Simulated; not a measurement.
# I12Cs4Sn2, a composed functional: a self-consistent calculation at fixed positions

Program: an electronic-structure code (development build), plane waves with its own PAW datasets. The cell is strained, with displaced atoms. It was generated, and needn't be a real material.

## Input

Lengths are in Å, energies in eV and positions fractional. Keys for the starting density, mixing and convergence are left out.

```yaml
crystal:
  lattice:
    - [-5.800882, -0.018806, 5.763951]
    - [6.020776, -0.038406, 5.983846]
    - [-0.0196, 11.147637, -0.057211]
  atoms:
    - { symbol: I, position: [0.249153, 0.752293, 0.513145] }
    - { symbol: I, position: [0.759374, 0.260751, 0.01335] }
    - { symbol: I, position: [0.028993, 0.994301, 0.243325] }
    - { symbol: I, position: [0.508328, 0.512589, 0.734116] }
    - { symbol: I, position: [0.2243, 0.777198, 0.992326] }
    - { symbol: I, position: [0.734766, 0.252403, 0.475911] }
    - { symbol: I, position: [0.004498, 0.008571, 0.758735] }
    - { symbol: I, position: [0.510137, 0.507062, 0.267036] }
    - { symbol: I, position: [0.247605, 0.249408, 0.012618] }
    - { symbol: I, position: [0.746344, 0.73792, 0.506014] }
    - { symbol: I, position: [0.226496, 0.254069, 0.487822] }
    - { symbol: I, position: [0.76622, 0.757607, 0.987812] }
    - { symbol: Cs, position: [0.004036, 0.503701, 0.259818] }
    - { symbol: Cs, position: [0.492687, 0.948815, 0.763629] }
    - { symbol: Cs, position: [0.001068, 0.535526, 0.723042] }
    - { symbol: Cs, position: [0.473771, 0.984471, 0.249587] }
    - { symbol: Sn, position: [0.976612, 0.012434, 0.994105] }
    - { symbol: Sn, position: [0.495373, 0.500351, 0.491679] }
kpoints:
  mp_grid: { grid: [3, 2, 2], shift: [0.0, 0.0, 0.5] }
magnetization:
  spin_polarized: false
scf:
  occupations: { method: fermi_dirac, width: 0.1239 }
  lower_state_search: "off"
hamiltonian:
  pseudopotentials: { kind: paw }
  xc: { exchange: { rpbe: 0.56, rpw86: 0.44 }, correlation: pbe }
basis:
  ecutwfc: 420
```

## Result

- Free energy: -125411.0410 eV per cell, -6967.2801 eV per atom (its zero depends on the PAW datasets)
- Energy extrapolated to zero smearing: -125411.0075 eV per cell
- Valence electrons: 268
- k-points at the start of the run: 6
- Spin: not polarised

Electrons near each atom are the smooth valence density's integral over a sphere (radii in Å: I 1.40, Cs 1.40, Sn 1.40). The spheres may overlap, only waves up to 11 Å⁻¹ are summed, and the values aren't ionic charges.

| Atom | Electrons |
|---|---|
| I 1 | 15.12 |
| I 2 | 15.11 |
| I 3 | 15.12 |
| I 4 | 15.13 |
| I 5 | 15.15 |
| I 6 | 15.11 |
| I 7 | 15.16 |
| I 8 | 15.21 |
| I 9 | 15.11 |
| I 10 | 15.14 |
| I 11 | 15.09 |
| I 12 | 15.14 |
| Cs 13 | 6.68 |
| Cs 14 | 6.69 |
| Cs 15 | 6.69 |
| Cs 16 | 6.69 |
| Sn 17 | 12.24 |
| Sn 18 | 12.26 |

Long-wave Fourier components of the smooth valence density, as its integral over the cell times exp(-iG·r), in electrons:

| h k l | d, Å | Re | Im |
|---|---|---|---|
| 0 0 1 | 11.147 | -2.83 | -2.70 |
| 0 1 0 | 8.488 | 0.63 | 5.39 |
| 1 0 0 | 8.177 | 5.64 | -1.72 |
| 0 1 -1 | 6.784 | 46.6 | -2.78 |
| 0 1 1 | 6.723 | 23.3 | -0.34 |
| 1 0 -1 | 6.608 | 32.7 | 0.42 |
| 1 0 1 | 6.579 | 29.2 | 2.92 |
| 1 -1 0 | 5.908 | 56.3 | -5.42 |
| 1 1 0 | 5.871 | 56.3 | -10.1 |
| 0 0 2 | 5.574 | 55.0 | 4.30 |
| 1 -1 1 | 5.227 | -4.84 | -1.28 |
| 1 1 -1 | 5.216 | 0.67 | 2.79 |
| 1 -1 -1 | 5.213 | 4.32 | -4.30 |
| 1 1 1 | 5.173 | -1.86 | 1.76 |

This state isn't known to be the ground state.
